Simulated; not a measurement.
# IrGaO2H2Na2, PBE: a self-consistent calculation at fixed positions

Program: an electronic-structure code (development build), plane waves with its own PAW datasets. The cell is a stack of two films. It was generated, and needn't be a real material.

## Input

Lengths are in Å, energies in eV and positions fractional. Keys for the starting density, mixing and convergence are left out.

```yaml
crystal:
  lattice:
    - [3.108752, 0.000941, 0.015326]
    - [-0.000956, -3.181008, -0.015853]
    - [0.048142, 0.049025, 9.85401]
  atoms:
    - { symbol: Ir, position: [0.087101, 0.244494, 0.201424] }
    - { symbol: Ga, position: [0.599627, 0.727949, 0.065665] }
    - { symbol: O, position: [0.941906, 0.548232, 0.444245] }
    - { symbol: O, position: [0.831075, 0.043347, 0.786929] }
    - { symbol: H, position: [0.918685, 0.572953, 0.54401] }
    - { symbol: H, position: [0.835555, 0.055093, 0.686362] }
    - { symbol: Na, position: [0.327165, 0.557294, 0.820806] }
    - { symbol: Na, position: [0.454128, 0.035201, 0.415635] }
kpoints:
  mp_grid: { grid: [6, 6, 2], shift: [0.0, 0.0, 0.0] }
magnetization:
  spin_polarized: false
scf:
  occupations: { method: gaussian, width: 0.2857 }
  lower_state_search: "off"
hamiltonian:
  pseudopotentials: { kind: paw }
  xc: pbe
basis:
  ecutwfc: 420
```

## Result

- Free energy: -19857.7063 eV per cell, -2482.2133 eV per atom (its zero depends on the PAW datasets)
- Energy extrapolated to zero smearing: -19857.6801 eV per cell
- Valence electrons: 62
- k-points at the start of the run: 40
- Spin: not polarised

Electrons near each atom are the smooth valence density's integral over a sphere (radii in Å: Ir 1.40, Ga 1.40, O 0.95, H 0.66, Na 1.40). The spheres may overlap, only waves up to 11 Å⁻¹ are summed, and the values aren't ionic charges.

| Atom | Electrons |
|---|---|
| Ir 1 | 15.85 |
| Ga 2 | 12.09 |
| O 3 | 5.81 |
| O 4 | 5.81 |
| H 5 | 1.02 |
| H 6 | 1.01 |
| Na 7 | 8.65 |
| Na 8 | 8.78 |

Long-wave Fourier components of the smooth valence density, as its integral over the cell times exp(-iG·r), in electrons:

| h k l | d, Å | Re | Im |
|---|---|---|---|
| 0 0 1 | 9.853 | 7.08 | -12.1 |
| 0 0 2 | 4.927 | -5.55 | 1.99 |
| 0 0 3 | 3.284 | -17.7 | -19.0 |
| 0 1 0 | 3.181 | -0.53 | -0.21 |
| 1 0 0 | 3.109 | -0.96 | -1.44 |
| 0 1 -1 | 3.036 | 3.04 | 8.37 |
| 0 1 1 | 3.018 | -11.0 | 2.98 |
| 1 0 1 | 2.973 | -6.09 | -2.23 |
| 1 0 -1 | 2.956 | -1.72 | 4.78 |
| 0 1 -2 | 2.684 | -1.93 | 12.4 |
| 0 1 2 | 2.660 | -1.42 | 13.5 |
| 1 0 2 | 2.641 | -5.58 | 3.53 |
| 1 0 -2 | 2.618 | -15.0 | 11.2 |
| 0 0 4 | 2.463 | 0.91 | -0.59 |

This state isn't known to be the ground state.
